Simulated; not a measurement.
# W2Hf6, r2SCAN: a self-consistent calculation at fixed positions

Program: an electronic-structure code (development build), plane waves with its own PAW datasets. The cell is a known structure type with other elements put in, at an estimated volume. It was generated, and needn't be a real material.

## Input

Lengths are in Å, energies in eV and positions fractional. Keys for the starting density, mixing and convergence are left out.

```yaml
crystal:
  lattice:
    - [3.517915, 0.0, 0.0]
    - [1.758958, -5.808109, 0.0]
    - [0.0, 0.0, -9.34827]
  atoms:
    - { symbol: W, position: [0.761, 0.478, 0.75] }
    - { symbol: W, position: [0.239, 0.522, 0.25] }
    - { symbol: Hf, position: [0.4307, 0.1386, 0.75] }
    - { symbol: Hf, position: [0.5693, 0.8614, 0.25] }
    - { symbol: Hf, position: [0.1373, 0.7254, 0.9419] }
    - { symbol: Hf, position: [0.8627, 0.2746, 0.4419] }
    - { symbol: Hf, position: [0.8627, 0.2746, 0.0581] }
    - { symbol: Hf, position: [0.1373, 0.7254, 0.5581] }
kpoints:
  mp_grid: { grid: [5, 3, 2], shift: [0.0, 0.5, 0.0] }
magnetization:
  spin_polarized: false
scf:
  occupations: { method: fermi_dirac }
  lower_state_search: "off"
hamiltonian:
  pseudopotentials: { kind: paw }
  xc: r2scan
basis:
  ecutwfc: 500
```

## Result

- Free energy: -115190.1275 eV per cell, -14398.7659 eV per atom (its zero depends on the PAW datasets)
- Energy extrapolated to zero smearing: -115189.9926 eV per cell
- Valence electrons: 184
- k-points at the start of the run: 16
- Spin: not polarised

Electrons near each atom are the smooth valence density's integral over a sphere (radii in Å: W 1.40, Hf 1.40). The spheres may overlap, only waves up to 11 Å⁻¹ are summed, and the values aren't ionic charges.

| Atom | Electrons |
|---|---|
| W 1 | 12.57 |
| W 2 | 12.57 |
| Hf 3 | 23.95 |
| Hf 4 | 23.95 |
| Hf 5 | 23.78 |
| Hf 6 | 23.78 |
| Hf 7 | 23.78 |
| Hf 8 | 23.78 |

Long-wave Fourier components of the smooth valence density, as its integral over the cell times exp(-iG·r), in electrons:

| h k l | d, Å | Re | Im |
|---|---|---|---|
| 0 1 0 | 5.808 | -7.85 | 0.00 |
| 0 1 1 | 4.933 | 5.72 | 0.00 |
| 0 1 -1 | 4.933 | -5.72 | 0.00 |
| 0 0 2 | 4.674 | -0.24 | 0.00 |
| 0 1 2 | 3.641 | -16.2 | 0.00 |
| 0 1 -2 | 3.641 | -16.2 | 0.00 |
| 1 0 0 | 3.367 | 15.7 | 0.00 |
| 1 1 0 | 3.367 | 15.7 | 0.00 |
| 1 0 1 | 3.168 | 18.9 | 0.00 |
| 1 0 -1 | 3.168 | -18.9 | 0.00 |
| 1 1 1 | 3.168 | -18.9 | 0.00 |
| 1 1 -1 | 3.168 | 18.9 | 0.00 |
| 0 2 0 | 2.904 | -56.8 | 0.00 |
| 0 2 1 | 2.773 | 35.9 | 0.00 |

This state isn't known to be the ground state.
